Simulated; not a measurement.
# Ag2As4Ce2, PBE: a self-consistent calculation at fixed positions

Program: an electronic-structure code (development build), plane waves with its own PAW datasets. The cell is strained, with displaced atoms. It was generated, and needn't be a real material.

## Input

Lengths are in Å, energies in eV and positions fractional. Keys for the starting density, mixing and convergence are left out.

```yaml
crystal:
  lattice:
    - [3.898103, 0.006357, -0.002701]
    - [0.006357, 4.098677, -0.009848]
    - [-0.006973, -0.025423, 9.761914]
  atoms:
    - { symbol: Ag, position: [0.723497, 0.268214, 0.0086] }
    - { symbol: Ag, position: [0.23946, 0.746212, 0.003222] }
    - { symbol: As, position: [0.239082, 0.246632, 0.172128] }
    - { symbol: As, position: [0.729735, 0.767621, 0.832291] }
    - { symbol: Ce, position: [0.245432, 0.242844, 0.737301], spin: 1.0 }
    - { symbol: Ce, position: [0.757409, 0.764219, 0.261723], spin: -1.0 }
    - { symbol: As, position: [0.765869, 0.234749, 0.505614] }
    - { symbol: As, position: [0.230296, 0.730091, 0.504131] }
kpoints:
  mp_grid: { grid: [5, 5, 2], shift: [0.5, 0.0, 0.0] }
magnetization:
  spin_polarized: true
scf:
  occupations: { method: cold, width: 0.1808 }
hamiltonian:
  pseudopotentials: { kind: paw }
  xc: pbe
basis:
  ecutwfc: 420
```

## Result

- Free energy: -47762.0341 eV per cell, -5970.2543 eV per atom (its zero depends on the PAW datasets)
- Energy extrapolated to zero smearing: -47762.0104 eV per cell
- Valence electrons: 122
- k-points at the start of the run: 26
- Spin: collinear
- Total spin moment of the cell: about -0.1 μB

Electrons near each atom are the smooth valence density's integral over a sphere (radii in Å: Ag 1.40, As 1.40, Ce 1.40). The spheres may overlap, only waves up to 11 Å⁻¹ are summed, and the values aren't ionic charges. The spin moments are the program's own, from other spheres that don't overlap.

| Atom | Electrons | Spin moment, μB |
|---|---|---|
| Ag 1 | 18.42 | 0.00 |
| Ag 2 | 18.41 | 0.00 |
| As 3 | 14.41 | 0.01 |
| As 4 | 14.35 | -0.01 |
| Ce 5 | 9.44 | 0.41 |
| Ce 6 | 9.43 | -0.49 |
| As 7 | 14.04 | 0.00 |
| As 8 | 14.04 | 0.00 |

Long-wave Fourier components of the smooth valence density, as its integral over the cell times exp(-iG·r), in electrons:

| h k l | d, Å | Re | Im |
|---|---|---|---|
| 0 0 1 | 9.762 | 19.8 | -0.67 |
| 0 0 2 | 4.881 | 27.7 | -3.66 |
| 0 1 0 | 4.099 | 0.10 | -0.04 |
| 1 0 0 | 3.898 | 0.94 | -0.22 |
| 0 1 -1 | 3.786 | 6.86 | -0.26 |
| 0 1 1 | 3.772 | -8.85 | 1.15 |
| 1 0 -1 | 3.622 | 2.98 | 1.95 |
| 1 0 1 | 3.618 | -11.6 | -1.79 |
| 0 0 3 | 3.254 | -13.3 | -0.13 |
| 0 1 -2 | 3.147 | 16.6 | -0.37 |
| 0 1 2 | 3.131 | -23.5 | 1.66 |
| 1 0 -2 | 3.048 | 18.4 | 1.94 |
| 1 0 2 | 3.044 | -16.6 | -1.33 |
| 1 1 0 | 2.829 | 15.7 | 3.30 |

This state isn't known to be the ground state. An open f shell has many self-consistent states, and a run often ends in a higher one.
